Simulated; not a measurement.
# TiRb2Cl6, PBE: a self-consistent calculation at fixed positions

Program: an electronic-structure code (development build), plane waves with its own PAW datasets. The cell is a slab in vacuum. It was generated, and needn't be a real material.

## Input

Lengths are in Å, energies in eV and positions fractional. Keys for the starting density, mixing and convergence are left out.

```yaml
crystal:
  lattice:
    - [7.260556, 0.0, 0.0]
    - [-3.498847, 6.341947, 0.0]
    - [0.0, 0.0, 17.99090158]
  atoms:
    - { symbol: Ti, position: [0.812085, 0.142105, 0.49919772] }
    - { symbol: Rb, position: [0.491182, 0.505618, 0.57012229] }
    - { symbol: Rb, position: [0.153595, 0.804324, 0.42376679] }
    - { symbol: Cl, position: [0.947565, 0.998199, 0.5816769] }
    - { symbol: Cl, position: [0.104506, 0.314896, 0.42213932] }
    - { symbol: Cl, position: [0.648674, 0.284547, 0.43107087] }
    - { symbol: Cl, position: [0.510954, 0.014189, 0.57435851] }
    - { symbol: Cl, position: [0.951549, 0.447876, 0.57759628] }
    - { symbol: Cl, position: [0.658285, 0.858631, 0.4183231] }
kpoints:
  mp_grid: { grid: [3, 3, 1], shift: [0.0, 0.0, 0.0] }
magnetization:
  spin_polarized: false
scf:
  occupations: { method: fermi_dirac }
hamiltonian:
  pseudopotentials: { kind: paw }
  xc: pbe
basis:
  ecutwfc: 420
efield:
  axis: 3
  dipole_correction: true
```

## Result

- Free energy: -15527.1599 eV per cell, -1725.2400 eV per atom (its zero depends on the PAW datasets)
- Energy extrapolated to zero smearing: -15527.1599 eV per cell
- Valence electrons: 72
- k-points at the start of the run: 5
- Spin: not polarised

Electrons near each atom are the smooth valence density's integral over a sphere (radii in Å: Ti 1.40, Rb 1.40, Cl 1.28). The spheres may overlap, only waves up to 11 Å⁻¹ are summed, and the values aren't ionic charges.

| Atom | Electrons |
|---|---|
| Ti 1 | 11.17 |
| Rb 2 | 7.43 |
| Rb 3 | 7.42 |
| Cl 4 | 6.23 |
| Cl 5 | 6.23 |
| Cl 6 | 6.27 |
| Cl 7 | 6.23 |
| Cl 8 | 6.22 |
| Cl 9 | 6.24 |

Long-wave Fourier components of the smooth valence density, as its integral over the cell times exp(-iG·r), in electrons:

| h k l | d, Å | Re | Im |
|---|---|---|---|
| 0 0 1 | 17.991 | -63.9 | -0.13 |
| 0 0 2 | 8.995 | 43.0 | 0.20 |
| 1 0 0 | 6.357 | 4.23 | 13.8 |
| 0 1 0 | 6.342 | 8.18 | -10.3 |
| 1 -1 0 | 6.245 | -9.11 | 12.9 |
| 0 0 3 | 5.997 | -17.1 | -0.16 |
| 1 0 1 | 5.994 | -5.41 | -14.2 |
| 1 0 -1 | 5.994 | -2.20 | -11.9 |
| 0 1 1 | 5.981 | -6.42 | 8.76 |
| 0 1 -1 | 5.981 | -8.78 | 11.3 |
| 1 -1 1 | 5.899 | 8.47 | -9.85 |
| 1 -1 -1 | 5.899 | 8.66 | -14.0 |
| 1 0 2 | 5.192 | 5.41 | 13.2 |
| 1 0 -2 | 5.192 | 0.14 | 8.98 |

This state isn't known to be the ground state.
